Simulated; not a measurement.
# Au2Rb2I6, BLYP: a self-consistent calculation at fixed positions

Program: an electronic-structure code (development build), plane waves with its own PAW datasets. The cell matches entry 2206809 of the Crystallography Open Database, at 0.983 times its volume per atom.

## Input

Lengths are in Å, energies in eV and positions fractional. Keys for the starting density, mixing and convergence are left out.

```yaml
crystal:
  lattice:
    - [3.352581, 3.943535, 5.868479]
    - [3.352581, -3.943535, 5.868479]
    - [8.675578, 0.0, 0.0]
  atoms:
    - { symbol: Au, position: [0.0, 0.0, 0.0] }
    - { symbol: Au, position: [0.5, 0.5, 0.5] }
    - { symbol: Rb, position: [0.7328, 0.7328, 0.7643] }
    - { symbol: Rb, position: [0.2672, 0.2672, 0.2357] }
    - { symbol: I, position: [0.27012, 0.80132, 0.18228] }
    - { symbol: I, position: [0.19868, 0.72988, 0.81772] }
    - { symbol: I, position: [0.72988, 0.19868, 0.81772] }
    - { symbol: I, position: [0.80132, 0.27012, 0.18228] }
    - { symbol: I, position: [0.71716, 0.71716, 0.35074] }
    - { symbol: I, position: [0.28284, 0.28284, 0.64926] }
kpoints:
  mp_grid: { grid: [3, 3, 3], shift: [0.0, 0.0, 0.0] }
magnetization:
  spin_polarized: false
scf:
  occupations: { method: gaussian, width: 0.0628 }
  lower_state_search: "off"
hamiltonian:
  pseudopotentials: { kind: paw }
  xc: blyp
basis:
  ecutwfc: 420
```

## Result

- Free energy: -78102.3648 eV per cell, -7810.2365 eV per atom (its zero depends on the PAW datasets)
- Energy extrapolated to zero smearing: -78102.3648 eV per cell
- Valence electrons: 158
- k-points at the start of the run: 10
- Spin: not polarised

Electrons near each atom are the smooth valence density's integral over a sphere (radii in Å: Au 1.40, Rb 1.40, I 1.40). The spheres may overlap, only waves up to 11 Å⁻¹ are summed, and the values aren't ionic charges.

| Atom | Electrons |
|---|---|
| Au 1 | 17.93 |
| Au 2 | 17.87 |
| Rb 3 | 7.43 |
| Rb 4 | 7.43 |
| I 5 | 15.12 |
| I 6 | 15.12 |
| I 7 | 15.12 |
| I 8 | 15.12 |
| I 9 | 15.16 |
| I 10 | 15.16 |

Long-wave Fourier components of the smooth valence density, as the integral over the cell of the density times exp(-iG·r), in electrons:

| h k l | d, Å | Re | Im |
|---|---|---|---|
| 0 0 1 | 7.533 | 8.54 | 0.00 |
| 0 1 0 | 6.546 | -2.08 | 0.00 |
| 1 0 0 | 6.546 | -2.08 | 0.00 |
| 1 1 1 | 6.426 | 6.92 | 0.00 |
| 1 1 0 | 5.869 | 45.1 | 0.00 |
| 0 1 1 | 5.799 | 46.6 | 0.00 |
| 1 0 1 | 5.799 | 46.6 | 0.00 |
| 0 1 -1 | 4.378 | 27.0 | 0.00 |
| 1 0 -1 | 4.378 | 27.0 | 0.00 |
| 1 1 2 | 4.278 | 10.5 | 0.00 |
| 1 -1 0 | 3.943 | 15.4 | 0.00 |
| 1 2 1 | 3.911 | 12.8 | 0.00 |
| 2 1 1 | 3.911 | 12.8 | 0.00 |
| 1 1 -1 | 3.804 | 54.5 | 0.00 |

This state isn't known to be the ground state.
